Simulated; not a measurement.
# Pd8Y4, a composed functional: a self-consistent calculation at fixed positions

Program: an electronic-structure code (development build), plane waves with its own PAW datasets. The cell is strained, with displaced atoms. It was generated, and needn't be a real material.

## Input

Lengths are in Å, energies in eV and positions fractional. Keys for the starting density, mixing and convergence are left out.

```yaml
crystal:
  lattice:
    - [1.955697, 5.999938, 4.874178]
    - [6.114374, -2.206895, 5.027848]
    - [1.985178, 2.097995, -5.0073]
  atoms:
    - { symbol: Pd, position: [0.404021, 0.428034, 0.297357] }
    - { symbol: Pd, position: [0.399535, 0.956623, 0.831362] }
    - { symbol: Pd, position: [0.872639, 0.158495, 0.529767] }
    - { symbol: Pd, position: [0.868577, 0.670058, 0.066153] }
    - { symbol: Pd, position: [0.15807, 0.312396, 0.013021] }
    - { symbol: Pd, position: [0.085363, 0.811742, 0.455047] }
    - { symbol: Pd, position: [0.627003, 0.111814, 0.20605] }
    - { symbol: Pd, position: [0.592865, 0.577524, 0.649899] }
    - { symbol: "Y", position: [0.979671, 0.999088, 0.025722] }
    - { symbol: "Y", position: [0.009746, 0.492023, 0.475622] }
    - { symbol: "Y", position: [0.477226, 0.242936, 0.707341] }
    - { symbol: "Y", position: [0.473391, 0.76518, 0.292331] }
kpoints:
  mp_grid: { grid: [3, 3, 4], shift: [0.0, 0.0, 0.5] }
magnetization:
  spin_polarized: false
scf:
  occupations: { method: methfessel_paxton, width: 0.1292 }
  lower_state_search: "off"
hamiltonian:
  pseudopotentials: { kind: paw }
  xc: { exchange: { rpw86: 0.74, rpbe: 0.26 }, correlation: pbe }
basis:
  ecutwfc: 420
```

## Result

- Free energy: -71583.8639 eV per cell, -5965.3220 eV per atom (its zero depends on the PAW datasets)
- Energy extrapolated to zero smearing: -71583.8638 eV per cell
- Valence electrons: 188
- k-points at the start of the run: 18
- Spin: not polarised

Electrons near each atom are the smooth valence density's integral over a sphere (radii in Å: Pd 1.40, Y 1.40). The spheres may overlap, only waves up to 11 Å⁻¹ are summed, and the values aren't ionic charges.

| Atom | Electrons |
|---|---|
| Pd 1 | 17.35 |
| Pd 2 | 17.13 |
| Pd 3 | 17.20 |
| Pd 4 | 17.07 |
| Pd 5 | 17.19 |
| Pd 6 | 17.14 |
| Pd 7 | 17.31 |
| Pd 8 | 17.17 |
| Y 9 | 8.69 |
| Y 10 | 8.71 |
| Y 11 | 8.69 |
| Y 12 | 8.68 |

Long-wave Fourier components of the smooth valence density, as its integral over the cell times exp(-iG·r), in electrons:

| h k l | d, Å | Re | Im |
|---|---|---|---|
| 1 0 0 | 7.448 | -6.24 | 1.32 |
| 0 1 0 | 7.234 | 1.33 | -5.52 |
| 1 1 0 | 6.281 | 0.65 | 12.0 |
| 0 0 1 | 5.360 | -6.77 | -15.3 |
| 0 1 -1 | 5.234 | 11.1 | -12.3 |
| 1 1 -1 | 4.974 | -89.0 | 1.83 |
| 1 -1 0 | 4.521 | 7.09 | -3.44 |
| 1 0 -1 | 4.450 | -1.52 | 0.28 |
| 1 0 1 | 4.258 | 3.22 | -14.5 |
| 2 1 0 | 3.845 | -1.95 | 17.5 |
| 1 2 -1 | 3.819 | 3.02 | 7.69 |
| 1 -1 1 | 3.817 | 18.3 | -2.67 |
| 1 2 0 | 3.756 | 34.9 | 1.61 |
| 0 1 1 | 3.744 | 8.14 | 1.32 |

This state isn't known to be the ground state.
